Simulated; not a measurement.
# Y4Pd4Pb2, BLYP: a self-consistent calculation at fixed positions

Program: an electronic-structure code (development build), plane waves with its own PAW datasets. The cell is a slab in vacuum. It was generated, and needn't be a real material.

## Input

Lengths are in Å, energies in eV and positions fractional. Keys for the starting density, mixing and convergence are left out.

```yaml
crystal:
  lattice:
    - [3.778076, 0.0, 0.0]
    - [0.011491, 7.926464, 0.0]
    - [0.0, 0.0, 15.335612]
  atoms:
    - { symbol: "Y", position: [0.469621, 0.176425, 0.308992] }
    - { symbol: "Y", position: [0.524799, 0.339615, 0.062563] }
    - { symbol: "Y", position: [0.509701, 0.813335, 0.151434] }
    - { symbol: "Y", position: [0.469078, 0.680113, 0.395843] }
    - { symbol: Pd, position: [0.022793, 0.393659, 0.414035] }
    - { symbol: Pd, position: [0.00451, 0.11964, 0.146155] }
    - { symbol: Pd, position: [0.058244, 0.643238, 0.024018] }
    - { symbol: Pd, position: [0.986255, 0.833345, 0.283438] }
    - { symbol: Pb, position: [0.961212, 0.02604, 0.497891] }
    - { symbol: Pb, position: [0.940048, 0.526037, 0.226336] }
kpoints:
  mp_grid: { grid: [5, 3, 1], shift: [0.0, 0.5, 0.0] }
magnetization:
  spin_polarized: false
scf:
  occupations: { method: fermi_dirac, width: 0.0221 }
hamiltonian:
  pseudopotentials: { kind: paw }
  xc: blyp
basis:
  ecutwfc: 420
```

## Result

- Free energy: -67269.0945 eV per cell, -6726.9095 eV per atom (its zero depends on the PAW datasets)
- Energy extrapolated to zero smearing: -67269.0880 eV per cell
- Valence electrons: 144
- k-points at the start of the run: 8
- Spin: not polarised

Electrons near each atom are the smooth valence density's integral over a sphere (radii in Å: Y 1.40, Pd 1.40, Pb 1.40). The spheres may overlap, only waves up to 11 Å⁻¹ are summed, and the values aren't ionic charges.

| Atom | Electrons |
|---|---|
| Y 1 | 8.76 |
| Y 2 | 8.78 |
| Y 3 | 8.93 |
| Y 4 | 8.85 |
| Pd 5 | 17.21 |
| Pd 6 | 17.28 |
| Pd 7 | 17.14 |
| Pd 8 | 17.49 |
| Pb 9 | 11.94 |
| Pb 10 | 12.21 |

Long-wave Fourier components of the smooth valence density, as its integral over the cell times exp(-iG·r), in electrons:

| h k l | d, Å | Re | Im |
|---|---|---|---|
| 0 0 1 | 15.336 | 1.45 | -85.8 |
| 0 1 0 | 7.926 | -4.15 | 6.77 |
| 0 0 2 | 7.668 | 3.66 | -3.10 |
| 0 1 1 | 7.042 | -3.21 | 8.18 |
| 0 1 -1 | 7.042 | -13.1 | 8.42 |
| 0 1 2 | 5.511 | -14.5 | -19.2 |
| 0 1 -2 | 5.511 | -8.19 | 6.97 |
| 0 0 3 | 5.112 | -0.65 | -19.7 |
| 0 1 3 | 4.296 | -36.6 | 30.2 |
| 0 1 -3 | 4.296 | -7.91 | 0.38 |
| 0 2 0 | 3.963 | -3.92 | -7.60 |
| 0 2 1 | 3.837 | -11.0 | -11.7 |
| 0 2 -1 | 3.837 | -12.4 | -26.0 |
| 0 0 4 | 3.834 | 7.25 | 0.05 |

This state isn't known to be the ground state.
